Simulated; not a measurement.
# TlHgN3O6, a composed functional: a self-consistent calculation at fixed positions

Program: an electronic-structure code (development build), plane waves with its own PAW datasets. The cell matches entry 1010351 of the Crystallography Open Database, at 1.004 times its volume per atom.

## Input

Lengths are in Å, energies in eV and positions fractional. Keys for the starting density, mixing and convergence are left out.

```yaml
crystal:
  lattice:
    - [5.391615, 0.0, 0.0]
    - [0.0, 5.391615, 0.0]
    - [0.0, 0.0, 5.391615]
  atoms:
    - { symbol: Tl, position: [0.0, 0.0, 0.0] }
    - { symbol: Hg, position: [0.5, 0.5, 0.5] }
    - { symbol: "N", position: [0.0, 0.5, 0.5] }
    - { symbol: "N", position: [0.5, 0.0, 0.5] }
    - { symbol: "N", position: [0.5, 0.5, 0.0] }
    - { symbol: O, position: [0.0, 0.24, 0.5] }
    - { symbol: O, position: [0.0, 0.76, 0.5] }
    - { symbol: O, position: [0.5, 0.0, 0.24] }
    - { symbol: O, position: [0.5, 0.0, 0.76] }
    - { symbol: O, position: [0.24, 0.5, 0.0] }
    - { symbol: O, position: [0.76, 0.5, 0.0] }
kpoints:
  mp_grid: { grid: [4, 4, 4], shift: [0.5, 0.5, 0.5] }
magnetization:
  spin_polarized: false
scf:
  occupations: { method: fermi_dirac }
  lower_state_search: "off"
hamiltonian:
  pseudopotentials: { kind: paw }
  xc:
    exchange: { pbe: { weight: 1.0, kappa: 0.555, mu: 0.2753 } }
    correlation: { pbe: { weight: 1.0, beta: 0.0666 } }
basis:
  ecutwfc: 420
```

## Result

- Free energy: -29950.4077 eV per cell, -2722.7643 eV per atom (its zero depends on the PAW datasets)
- Energy extrapolated to zero smearing: -29950.1642 eV per cell
- Valence electrons: 84
- k-points at the start of the run: 4
- Spin: not polarised

Electrons near each atom are the smooth valence density's integral over a sphere (radii in Å: Tl 1.40, Hg 1.40, N 1.02, O 0.95). The spheres may overlap, only waves up to 11 Å⁻¹ are summed, and the values aren't ionic charges.

| Atom | Electrons |
|---|---|
| Tl 1 | 11.08 |
| Hg 2 | 18.47 |
| N 3 | 5.06 |
| N 4 | 5.06 |
| N 5 | 5.06 |
| O 6 | 5.54 |
| O 7 | 5.54 |
| O 8 | 5.54 |
| O 9 | 5.54 |
| O 10 | 5.54 |
| O 11 | 5.54 |

Long-wave Fourier components of the smooth valence density, as its integral over the cell times exp(-iG·r), in electrons:

| h k l | d, Å | Re | Im |
|---|---|---|---|
| 0 0 1 | 5.392 | -10.3 | 0.00 |
| 0 1 0 | 5.392 | -10.3 | 0.00 |
| 1 0 0 | 5.392 | -10.3 | 0.00 |
| 0 1 1 | 3.812 | 9.85 | 0.00 |
| 0 1 -1 | 3.812 | 9.85 | 0.00 |
| 1 0 1 | 3.812 | 9.85 | 0.00 |
| 1 0 -1 | 3.812 | 9.85 | 0.00 |
| 1 1 0 | 3.812 | 9.85 | 0.00 |
| 1 -1 0 | 3.812 | 9.85 | 0.00 |
| 1 1 1 | 3.113 | 2.12 | 0.00 |
| 1 1 -1 | 3.113 | 2.12 | 0.00 |
| 1 -1 1 | 3.113 | 2.12 | 0.00 |
| 1 -1 -1 | 3.113 | 2.12 | 0.00 |
| 0 0 2 | 2.696 | 33.6 | 0.00 |

This state isn't known to be the ground state.
